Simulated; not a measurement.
# V14As14Zn7, a composed functional: a self-consistent calculation at fixed positions

Program: an electronic-structure code (development build), plane waves with its own PAW datasets. The cell is a slab in vacuum. It was generated, and needn't be a real material.

## Input

Lengths are in Å, energies in eV and positions fractional. Keys for the starting density, mixing and convergence are left out.

```yaml
crystal:
  lattice:
    - [4.047051, 0.0, 0.0]
    - [-1.997398, 7.534624, 0.0]
    - [0.0, 0.0, 33.383297]
  atoms:
    - { symbol: V, position: [0.976337, 0.442184, 0.072306] }
    - { symbol: V, position: [0.36966, 0.214119, 0.168138] }
    - { symbol: V, position: [0.770892, 0.014552, 0.259768] }
    - { symbol: V, position: [0.19234, 0.762509, 0.353122] }
    - { symbol: V, position: [0.618385, 0.542731, 0.445302] }
    - { symbol: V, position: [0.003233, 0.322892, 0.53621] }
    - { symbol: V, position: [0.425467, 0.106524, 0.634098] }
    - { symbol: V, position: [0.43586, 0.319304, 0.018557] }
    - { symbol: V, position: [0.814187, 0.091247, 0.114645] }
    - { symbol: V, position: [0.253589, 0.896213, 0.203513] }
    - { symbol: V, position: [0.649606, 0.643748, 0.298511] }
    - { symbol: V, position: [0.013129, 0.415271, 0.392328] }
    - { symbol: V, position: [0.408259, 0.196046, 0.486494] }
    - { symbol: V, position: [0.835269, 0.974663, 0.577281] }
    - { symbol: As, position: [0.824057, 0.138181, 0.037417] }
    - { symbol: As, position: [0.189391, 0.912718, 0.132268] }
    - { symbol: As, position: [0.642441, 0.693861, 0.225658] }
    - { symbol: As, position: [0.047866, 0.467042, 0.317716] }
    - { symbol: As, position: [0.412622, 0.233884, 0.411331] }
    - { symbol: As, position: [0.865861, 0.017152, 0.504001] }
    - { symbol: As, position: [0.255161, 0.788006, 0.594673] }
    - { symbol: As, position: [0.557266, 0.614339, 0.055202] }
    - { symbol: As, position: [0.965117, 0.400649, 0.150612] }
    - { symbol: As, position: [0.375128, 0.188095, 0.243018] }
    - { symbol: As, position: [0.772386, 0.948796, 0.333313] }
    - { symbol: As, position: [0.188256, 0.715039, 0.428876] }
    - { symbol: As, position: [0.589726, 0.504165, 0.522634] }
    - { symbol: As, position: [0.985691, 0.287768, 0.618678] }
    - { symbol: Zn, position: [0.195791, 0.876781, 0.047556] }
    - { symbol: Zn, position: [0.640181, 0.670234, 0.140381] }
    - { symbol: Zn, position: [0.01942, 0.439512, 0.233033] }
    - { symbol: Zn, position: [0.388202, 0.218325, 0.327636] }
    - { symbol: Zn, position: [0.797245, 0.987433, 0.422045] }
    - { symbol: Zn, position: [0.251688, 0.775034, 0.515299] }
    - { symbol: Zn, position: [0.614611, 0.541076, 0.605387] }
kpoints:
  mp_grid: { grid: [5, 3, 1], shift: [0.5, 0.5, 0.0] }
magnetization:
  spin_polarized: false
scf:
  occupations: { method: fermi_dirac }
  lower_state_search: "off"
hamiltonian:
  pseudopotentials: { kind: paw }
  xc: { exchange: { slater: 0.82, b88: 0.18 }, correlation: vwn5 }
basis:
  ecutwfc: 420
```

## Result

- Free energy: -130282.0877 eV per cell, -3722.3454 eV per atom (its zero depends on the PAW datasets)
- Energy extrapolated to zero smearing: -130281.4584 eV per cell
- Valence electrons: 476
- k-points at the start of the run: 8
- Spin: not polarised

Electrons near each atom are the smooth valence density's integral over a sphere (radii in Å: V 1.40, As 1.40, Zn 1.40). The spheres may overlap, only waves up to 11 Å⁻¹ are summed, and the values aren't ionic charges.

| Atom | Electrons |
|---|---|
| V 1 | 12.12 |
| V 2 | 12.18 |
| V 3 | 12.13 |
| V 4 | 12.11 |
| V 5 | 12.14 |
| V 6 | 12.11 |
| V 7 | 11.91 |
| V 8 | 11.97 |
| V 9 | 12.11 |
| V 10 | 12.15 |
| V 11 | 12.16 |
| V 12 | 12.15 |
| V 13 | 12.20 |
| V 14 | 12.08 |
| As 15 | 14.18 |
| As 16 | 14.38 |
| As 17 | 14.16 |
| As 18 | 14.30 |
| As 19 | 14.26 |
| As 20 | 14.35 |
| As 21 | 14.13 |
| As 22 | 14.15 |
| As 23 | 14.19 |
| As 24 | 14.31 |
| As 25 | 14.21 |
| As 26 | 14.26 |
| As 27 | 14.24 |
| As 28 | 14.13 |
| Zn 29 | 10.92 |
| Zn 30 | 11.02 |
| Zn 31 | 11.02 |
| Zn 32 | 11.01 |
| Zn 33 | 10.98 |
| Zn 34 | 11.03 |
| Zn 35 | 10.97 |

Long-wave Fourier components of the smooth valence density, as its integral over the cell times exp(-iG·r), in electrons:

| h k l | d, Å | Re | Im |
|---|---|---|---|
| 0 0 1 | 33.383 | -95.8 | -184 |
| 0 0 2 | 16.692 | 54.9 | -78.8 |
| 0 0 3 | 11.128 | -12.0 | -0.02 |
| 0 0 4 | 8.346 | -16.8 | -53.6 |
| 0 1 0 | 7.535 | 3.46 | -20.8 |
| 0 1 1 | 7.350 | 4.54 | -1.29 |
| 0 1 -1 | 7.350 | -4.55 | -6.10 |
| 0 1 2 | 6.867 | -16.4 | -22.1 |
| 0 1 -2 | 6.867 | 4.75 | 2.52 |
| 0 0 5 | 6.677 | 25.5 | -27.9 |
| 0 1 3 | 6.239 | -8.00 | -0.58 |
| 0 1 -3 | 6.239 | -4.86 | -18.5 |
| 0 1 4 | 5.593 | 7.68 | 0.02 |
| 0 1 -4 | 5.593 | -11.6 | -11.6 |

This state isn't known to be the ground state.
